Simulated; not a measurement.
# Si4Nb4Rh4, a composed functional: a self-consistent calculation at fixed positions

Program: an electronic-structure code (development build), plane waves with its own PAW datasets. The cell is a known structure type with other elements put in, at an estimated volume. It was generated, and needn't be a real material.

## Input

Lengths are in Å, energies in eV and positions fractional. Keys for the starting density, mixing and convergence are left out.

```yaml
crystal:
  lattice:
    - [6.3556775, 0.0, 0.0]
    - [0.0, 3.76105568, 0.0]
    - [0.0, 0.0, 7.21229167]
  atoms:
    - { symbol: Si, position: [0.7296, 0.25, 0.3745] }
    - { symbol: Si, position: [0.7704, 0.75, 0.8745] }
    - { symbol: Si, position: [0.2296, 0.25, 0.1255] }
    - { symbol: Si, position: [0.2704, 0.75, 0.6255] }
    - { symbol: Nb, position: [0.976, 0.25, 0.6723] }
    - { symbol: Nb, position: [0.524, 0.75, 0.1723] }
    - { symbol: Nb, position: [0.476, 0.25, 0.8277] }
    - { symbol: Nb, position: [0.024, 0.75, 0.3277] }
    - { symbol: Rh, position: [0.35432, 0.25, 0.43691] }
    - { symbol: Rh, position: [0.14568, 0.75, 0.93691] }
    - { symbol: Rh, position: [0.85432, 0.25, 0.06309] }
    - { symbol: Rh, position: [0.64568, 0.75, 0.56309] }
kpoints:
  mp_grid: { grid: [3, 5, 3], shift: [0.0, 0.5, 0.5] }
magnetization:
  spin_polarized: false
scf:
  occupations: { method: fermi_dirac }
  lower_state_search: "off"
hamiltonian:
  pseudopotentials: { kind: paw }
  xc: { exchange: r2scan, correlation: pbe }
basis:
  ecutwfc: 500
```

## Result

- Free energy: -46478.3250 eV per cell, -3873.1938 eV per atom (its zero depends on the PAW datasets)
- Energy extrapolated to zero smearing: -46478.2625 eV per cell
- Valence electrons: 136
- k-points at the start of the run: 12
- Spin: not polarised

Electrons near each atom are the smooth valence density's integral over a sphere (radii in Å: Si 1.40, Nb 1.40, Rh 1.40). The spheres may overlap, only waves up to 11 Å⁻¹ are summed, and the values aren't ionic charges.

| Atom | Electrons |
|---|---|
| Si 1 | 4.19 |
| Si 2 | 4.19 |
| Si 3 | 4.19 |
| Si 4 | 4.19 |
| Nb 5 | 11.32 |
| Nb 6 | 11.32 |
| Nb 7 | 11.32 |
| Nb 8 | 11.32 |
| Rh 9 | 16.77 |
| Rh 10 | 16.77 |
| Rh 11 | 16.77 |
| Rh 12 | 16.77 |

Long-wave Fourier components of the smooth valence density, as its integral over the cell times exp(-iG·r), in electrons:

| h k l | d, Å | Re | Im |
|---|---|---|---|
| 1 0 1 | 4.768 | 14.2 | 0.00 |
| 1 0 -1 | 4.768 | 14.2 | 0.00 |
| 0 0 2 | 3.606 | 16.4 | 0.00 |
| 0 1 1 | 3.335 | 4.49 | 0.00 |
| 0 1 -1 | 3.335 | -4.49 | 0.00 |
| 2 0 0 | 3.178 | 10.8 | 0.00 |
| 1 0 2 | 3.136 | 23.7 | 0.00 |
| 1 0 -2 | 3.136 | -23.7 | 0.00 |
| 1 1 1 | 2.953 | 26.2 | 0.00 |
| 1 1 -1 | 2.953 | 26.2 | 0.00 |
| 1 -1 1 | 2.953 | -26.2 | 0.00 |
| 1 -1 -1 | 2.953 | -26.2 | 0.00 |
| 2 0 1 | 2.908 | 8.07 | 0.00 |
| 2 0 -1 | 2.908 | -8.07 | 0.00 |

This state isn't known to be the ground state.
